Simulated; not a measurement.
# P4Eu4Au4, PBE: a self-consistent calculation at fixed positions

Program: an electronic-structure code (development build), plane waves with its own PAW datasets. The cell is strained, with displaced atoms. It was generated, and needn't be a real material.

## Input

Lengths are in Å, energies in eV and positions fractional. Keys for the starting density, mixing and convergence are left out.

```yaml
crystal:
  lattice:
    - [6.522337, 3.9222, 0.100146]
    - [-2.1125, 3.815485, 0.133835]
    - [4.285167, 0.33063, 8.097115]
  atoms:
    - { symbol: P, position: [0.066355, 0.646561, 0.265928] }
    - { symbol: P, position: [0.528345, 0.116877, 0.250557] }
    - { symbol: P, position: [0.430574, 0.916092, 0.797837] }
    - { symbol: P, position: [0.940741, 0.405992, 0.74475] }
    - { symbol: Eu, position: [0.961728, 0.986034, 0.023437] }
    - { symbol: Eu, position: [0.523614, 0.419589, 0.005491] }
    - { symbol: Eu, position: [0.307115, 0.75819, 0.49158] }
    - { symbol: Eu, position: [0.739598, 0.290104, 0.510763] }
    - { symbol: Au, position: [0.342908, 0.293218, 0.724052] }
    - { symbol: Au, position: [0.788407, 0.906677, 0.72025] }
    - { symbol: Au, position: [0.243247, 0.081697, 0.24919] }
    - { symbol: Au, position: [0.717486, 0.638359, 0.235719] }
kpoints:
  mp_grid: { grid: [3, 4, 3], shift: [0.5, 0.5, 0.5] }
magnetization:
  spin_polarized: false
scf:
  occupations: { method: fermi_dirac }
  lower_state_search: "off"
hamiltonian:
  pseudopotentials: { kind: paw }
  xc: pbe
basis:
  ecutwfc: 420
```

## Result

- Free energy: -90667.5811 eV per cell, -7555.6318 eV per atom (its zero depends on the PAW datasets)
- Energy extrapolated to zero smearing: -90665.8684 eV per cell
- Valence electrons: 164
- k-points at the start of the run: 18
- Spin: not polarised

Electrons near each atom are the smooth valence density's integral over a sphere (radii in Å: P 1.39, Eu 1.40, Au 1.40). The spheres may overlap, only waves up to 11 Å⁻¹ are summed, and the values aren't ionic charges.

| Atom | Electrons |
|---|---|
| P 1 | 4.49 |
| P 2 | 5.01 |
| P 3 | 5.07 |
| P 4 | 4.44 |
| Eu 5 | 14.74 |
| Eu 6 | 14.79 |
| Eu 7 | 14.77 |
| Eu 8 | 14.77 |
| Au 9 | 18.18 |
| Au 10 | 18.00 |
| Au 11 | 18.17 |
| Au 12 | 18.02 |

Long-wave Fourier components of the smooth valence density, as its integral over the cell times exp(-iG·r), in electrons:

| h k l | d, Å | Re | Im |
|---|---|---|---|
| 0 0 1 | 8.100 | -3.91 | -3.21 |
| 1 0 1 | 6.951 | 0.02 | 1.68 |
| 1 0 0 | 6.818 | -14.8 | 7.49 |
| 1 0 2 | 4.456 | 9.47 | 2.48 |
| 1 0 -1 | 4.351 | 7.89 | 7.30 |
| 0 1 0 | 4.269 | 11.2 | -6.40 |
| 0 1 -1 | 4.140 | -9.58 | -5.87 |
| 0 0 2 | 4.050 | -19.1 | -15.3 |
| 1 1 0 | 3.835 | 9.54 | 1.65 |
| 2 0 1 | 3.802 | 12.2 | -1.04 |
| 1 -1 1 | 3.722 | 12.2 | -5.73 |
| 1 1 1 | 3.559 | -34.8 | 6.88 |
| 0 1 1 | 3.495 | 12.7 | -0.37 |
| 2 0 2 | 3.476 | 39.5 | 2.33 |

This state isn't known to be the ground state.
